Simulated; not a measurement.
# I2Lu, r2SCAN: a self-consistent calculation at fixed positions

Program: an electronic-structure code (development build), plane waves with its own PAW datasets. The cell is a known structure type with other elements put in, at an estimated volume. It was generated, and needn't be a real material.

## Input

Lengths are in Å, energies in eV and positions fractional. Keys for the starting density, mixing and convergence are left out.

```yaml
crystal:
  lattice:
    - [2.560213, 4.434418, 0.0]
    - [-2.560213, 4.434418, 0.0]
    - [0.0, 0.0, 4.981741]
  atoms:
    - { symbol: I, position: [0.3333, 0.3334, 0.5] }
    - { symbol: I, position: [0.6666, 0.6667, 0.5] }
    - { symbol: Lu, position: [0.0, 0.0, 0.0] }
kpoints:
  mp_grid: { grid: [4, 4, 4], shift: [0.0, 0.0, 0.5] }
magnetization:
  spin_polarized: false
scf:
  occupations: { method: fermi_dirac }
  lower_state_search: "off"
hamiltonian:
  pseudopotentials: { kind: paw }
  xc: r2scan
basis:
  ecutwfc: 500
```

## Result

- Free energy: -29797.3305 eV per cell, -9932.4435 eV per atom (its zero depends on the PAW datasets)
- Energy extrapolated to zero smearing: -29797.2894 eV per cell
- Valence electrons: 59
- k-points at the start of the run: 14
- Spin: not polarised

Electrons near each atom are the smooth valence density's integral over a sphere (radii in Å: I 1.40, Lu 1.40). The spheres may overlap, only waves up to 11 Å⁻¹ are summed, and the values aren't ionic charges.

| Atom | Electrons |
|---|---|
| I 1 | 15.11 |
| I 2 | 15.11 |
| Lu 3 | 22.48 |

Long-wave Fourier components of the smooth valence density, as its integral over the cell times exp(-iG·r), in electrons:

| h k l | d, Å | Re | Im |
|---|---|---|---|
| 0 0 1 | 4.982 | -6.49 | 0.00 |
| 0 1 0 | 4.434 | 7.10 | 0.00 |
| 1 0 0 | 4.434 | 7.10 | 0.00 |
| 1 1 0 | 4.434 | 7.11 | 0.00 |
| 0 1 1 | 3.312 | 28.9 | 0.00 |
| 0 1 -1 | 3.312 | 28.9 | 0.00 |
| 1 0 1 | 3.312 | 28.9 | 0.00 |
| 1 0 -1 | 3.312 | 28.9 | 0.00 |
| 1 1 1 | 3.312 | 28.9 | 0.00 |
| 1 1 -1 | 3.312 | 28.9 | 0.00 |
| 1 -1 0 | 2.560 | 32.8 | 0.01 |
| 1 2 0 | 2.560 | 32.8 | -0.01 |
| 2 1 0 | 2.560 | 32.8 | 0.01 |
| 0 0 2 | 2.491 | 32.0 | 0.00 |

This state isn't known to be the ground state.
